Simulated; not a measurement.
# Pr2Fe4, PBE: a self-consistent calculation at fixed positions

Program: an electronic-structure code (development build), plane waves with its own PAW datasets. The cell matches entry 1523021 of the Crystallography Open Database, at 1.005 times its volume per atom.

## Input

Lengths are in Å, energies in eV and positions fractional. Keys for the starting density, mixing and convergence are left out.

```yaml
crystal:
  lattice:
    - [0.0, 3.86178212, 3.86178212]
    - [3.86178212, 0.0, 3.86178212]
    - [3.86178212, 3.86178212, 0.0]
  atoms:
    - { symbol: Pr, position: [0.0, 0.0, 0.0], spin: 2.0 }
    - { symbol: Pr, position: [0.25, 0.25, 0.25], spin: 2.0 }
    - { symbol: Fe, position: [0.625, 0.625, 0.625], spin: 4.0 }
    - { symbol: Fe, position: [0.125, 0.625, 0.625], spin: 4.0 }
    - { symbol: Fe, position: [0.625, 0.625, 0.125], spin: 4.0 }
    - { symbol: Fe, position: [0.625, 0.125, 0.625], spin: 4.0 }
kpoints:
  mp_grid: { grid: [4, 4, 4], shift: [0.0, 0.0, 0.0] }
magnetization:
  spin_polarized: true
scf:
  occupations: { method: tetrahedron }
hamiltonian:
  pseudopotentials: { kind: paw }
  xc: pbe
basis:
  ecutwfc: 420
```

## Result

- Free energy: -31790.5516 eV per cell, -5298.4253 eV per atom (its zero depends on the PAW datasets)
- Valence electrons: 90
- k-points at the start of the run: 36 (the crystal's symmetry wasn't imposed)
- Spin: collinear
- Total spin moment of the cell: about 3.7 μB

Electrons near each atom are the smooth valence density's integral over a sphere (radii in Å: Pr 1.40, Fe 1.40). The spheres may overlap, only waves up to 11 Å⁻¹ are summed, and the values aren't ionic charges. The spin moments are the program's own, from other spheres that don't overlap.

| Atom | Electrons | Spin moment, μB |
|---|---|---|
| Pr 1 | 10.53 | -2.47 |
| Pr 2 | 10.53 | -2.47 |
| Fe 3 | 15.40 | 2.50 |
| Fe 4 | 15.40 | 2.48 |
| Fe 5 | 15.40 | 2.49 |
| Fe 6 | 15.40 | 2.48 |

Long-wave Fourier components of the smooth valence density, as its integral over the cell times exp(-iG·r), in electrons:

| h k l | d, Å | Re | Im |
|---|---|---|---|
| 0 0 1 | 4.459 | -10.6 | 10.6 |
| 0 1 0 | 4.459 | -10.6 | 10.6 |
| 1 0 0 | 4.459 | -10.6 | 10.6 |
| 1 1 1 | 4.459 | -10.6 | -10.6 |
| 0 1 -1 | 2.731 | 9.69 | -0.01 |
| 1 0 -1 | 2.731 | 9.69 | -0.01 |
| 1 1 2 | 2.731 | 9.69 | 0.02 |
| 1 2 1 | 2.731 | 9.69 | 0.01 |
| 1 -1 0 | 2.731 | 9.70 | 0.00 |
| 2 1 1 | 2.731 | 9.69 | 0.01 |
| 0 1 2 | 2.329 | 17.1 | 17.1 |
| 0 2 1 | 2.329 | 17.1 | 17.1 |
| 1 0 2 | 2.329 | 17.1 | 17.1 |
| 1 1 -1 | 2.329 | 17.1 | -17.1 |

This state isn't known to be the ground state. An open f shell has many self-consistent states, and a run often ends in a higher one.
